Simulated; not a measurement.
# YbHg2, PBE: a self-consistent calculation at fixed positions

Program: an electronic-structure code (development build), plane waves with its own PAW datasets. The cell is a known structure type with other elements put in, then strained and with its atoms displaced. It was generated, and needn't be a real material.

## Input

Lengths are in Å, energies in eV and positions fractional. Keys for the starting density, mixing and convergence are left out.

```yaml
crystal:
  lattice:
    - [2.598196, 4.303004, -0.029142]
    - [-2.365428, 4.168615, 0.036183]
    - [-0.047111, 0.002932, 3.487138]
  atoms:
    - { symbol: Yb, position: [0.018121, 0.007847, 0.00549] }
    - { symbol: Hg, position: [0.332662, 0.34494, 0.539019] }
    - { symbol: Hg, position: [0.695366, 0.66461, 0.474766] }
kpoints:
  mp_grid: { grid: [4, 4, 5], shift: [0.0, 0.5, 0.0] }
magnetization:
  spin_polarized: false
scf:
  occupations: { method: fermi_dirac }
  lower_state_search: "off"
hamiltonian:
  pseudopotentials: { kind: paw }
  xc: pbe
basis:
  ecutwfc: 420
```

## Result

- Free energy: -41423.2180 eV per cell, -13807.7393 eV per atom (its zero depends on the PAW datasets)
- Energy extrapolated to zero smearing: -41423.1585 eV per cell
- Valence electrons: 64
- k-points at the start of the run: 40
- Spin: not polarised

Electrons near each atom are the smooth valence density's integral over a sphere (radii in Å: Yb 1.40, Hg 1.40). The spheres may overlap, only waves up to 11 Å⁻¹ are summed, and the values aren't ionic charges.

| Atom | Electrons |
|---|---|
| Yb 1 | 21.99 |
| Hg 2 | 18.67 |
| Hg 3 | 18.67 |

Long-wave Fourier components of the smooth valence density, as the integral over the cell of the density times exp(-iG·r), in electrons:

| h k l | d, Å | Re | Im |
|---|---|---|---|
| 1 0 0 | 4.383 | 6.23 | -1.06 |
| 1 1 0 | 4.231 | 2.27 | -1.15 |
| 0 1 0 | 4.179 | 2.57 | -0.45 |
| 0 0 1 | 3.486 | -9.63 | 0.57 |
| 1 0 -1 | 2.758 | 20.8 | -1.47 |
| 0 1 1 | 2.709 | 31.1 | -2.45 |
| 1 0 1 | 2.699 | 28.5 | -4.03 |
| 1 1 1 | 2.694 | 23.1 | -4.33 |
| 1 1 -1 | 2.687 | 30.9 | -3.14 |
| 0 1 -1 | 2.646 | 23.1 | -0.12 |
| 2 1 0 | 2.511 | 34.3 | -8.23 |
| 1 -1 0 | 2.478 | 34.8 | -2.12 |
| 1 2 0 | 2.396 | 33.4 | -5.89 |
| 2 0 0 | 2.191 | 1.43 | -0.94 |

This state isn't known to be the ground state.
